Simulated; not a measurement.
# Sc4Si8Rh4, PBE: a self-consistent calculation at fixed positions

Program: an electronic-structure code (development build), plane waves with its own PAW datasets. The cell matches entry 2106278 of the Crystallography Open Database, at 0.973 times its volume per atom.

## Input

Lengths are in Å, energies in eV and positions fractional. Keys for the starting density, mixing and convergence are left out.

```yaml
crystal:
  lattice:
    - [6.234802, 0.0, 0.0]
    - [0.0, 3.98841, 0.0]
    - [0.0, 0.0, 9.430485]
  atoms:
    - { symbol: Sc, position: [0.2385, 0.25, 0.3181] }
    - { symbol: Sc, position: [0.2615, 0.75, 0.8181] }
    - { symbol: Sc, position: [0.7385, 0.25, 0.1819] }
    - { symbol: Sc, position: [0.7615, 0.75, 0.6819] }
    - { symbol: Si, position: [0.2318, 0.25, 0.0282] }
    - { symbol: Si, position: [0.2682, 0.75, 0.5282] }
    - { symbol: Si, position: [0.7318, 0.25, 0.4718] }
    - { symbol: Si, position: [0.7682, 0.75, 0.9718] }
    - { symbol: Rh, position: [0.5832, 0.25, 0.9008] }
    - { symbol: Rh, position: [0.9168, 0.75, 0.4008] }
    - { symbol: Rh, position: [0.0832, 0.25, 0.5992] }
    - { symbol: Rh, position: [0.4168, 0.75, 0.0992] }
    - { symbol: Si, position: [0.9573, 0.25, 0.8413] }
    - { symbol: Si, position: [0.5427, 0.75, 0.3413] }
    - { symbol: Si, position: [0.4573, 0.25, 0.6587] }
    - { symbol: Si, position: [0.0427, 0.75, 0.1587] }
kpoints:
  mp_grid: { grid: [3, 5, 2], shift: [0.0, 0.5, 0.5] }
magnetization:
  spin_polarized: false
scf:
  occupations: { method: fermi_dirac }
  lower_state_search: "off"
hamiltonian:
  pseudopotentials: { kind: paw }
  xc: pbe
basis:
  ecutwfc: 420
```

## Result

- Free energy: -39255.7080 eV per cell, -2453.4817 eV per atom (its zero depends on the PAW datasets)
- Energy extrapolated to zero smearing: -39255.6464 eV per cell
- Valence electrons: 144
- k-points at the start of the run: 6
- Spin: not polarised

Electrons near each atom are the smooth valence density's integral over a sphere (radii in Å: Sc 1.40, Si 1.40, Rh 1.40). The spheres may overlap, only waves up to 11 Å⁻¹ are summed, and the values aren't ionic charges.

| Atom | Electrons |
|---|---|
| Sc 1 | 9.78 |
| Sc 2 | 9.78 |
| Sc 3 | 9.78 |
| Sc 4 | 9.78 |
| Si 5 | 3.81 |
| Si 6 | 3.81 |
| Si 7 | 3.81 |
| Si 8 | 3.81 |
| Rh 9 | 16.72 |
| Rh 10 | 16.72 |
| Rh 11 | 16.72 |
| Rh 12 | 16.72 |
| Si 13 | 3.77 |
| Si 14 | 3.77 |
| Si 15 | 3.77 |
| Si 16 | 3.77 |

Long-wave Fourier components of the smooth valence density, as its integral over the cell times exp(-iG·r), in electrons:

| h k l | d, Å | Re | Im |
|---|---|---|---|
| 1 0 1 | 5.201 | -35.0 | 0.00 |
| 1 0 -1 | 5.201 | -35.0 | 0.00 |
| 0 0 2 | 4.715 | 0.40 | 0.00 |
| 1 0 2 | 3.761 | -5.29 | 0.00 |
| 1 0 -2 | 3.761 | 5.29 | 0.00 |
| 0 1 1 | 3.673 | 6.59 | 0.00 |
| 0 1 -1 | 3.673 | -6.59 | 0.00 |
| 1 1 1 | 3.165 | 25.0 | 0.00 |
| 1 1 -1 | 3.165 | 25.0 | 0.00 |
| 1 -1 1 | 3.165 | -25.0 | 0.00 |
| 1 -1 -1 | 3.165 | -25.0 | 0.00 |
| 2 0 0 | 3.117 | -4.23 | 0.00 |
| 2 0 1 | 2.960 | 16.3 | 0.00 |
| 2 0 -1 | 2.960 | -16.3 | 0.00 |

This state isn't known to be the ground state.
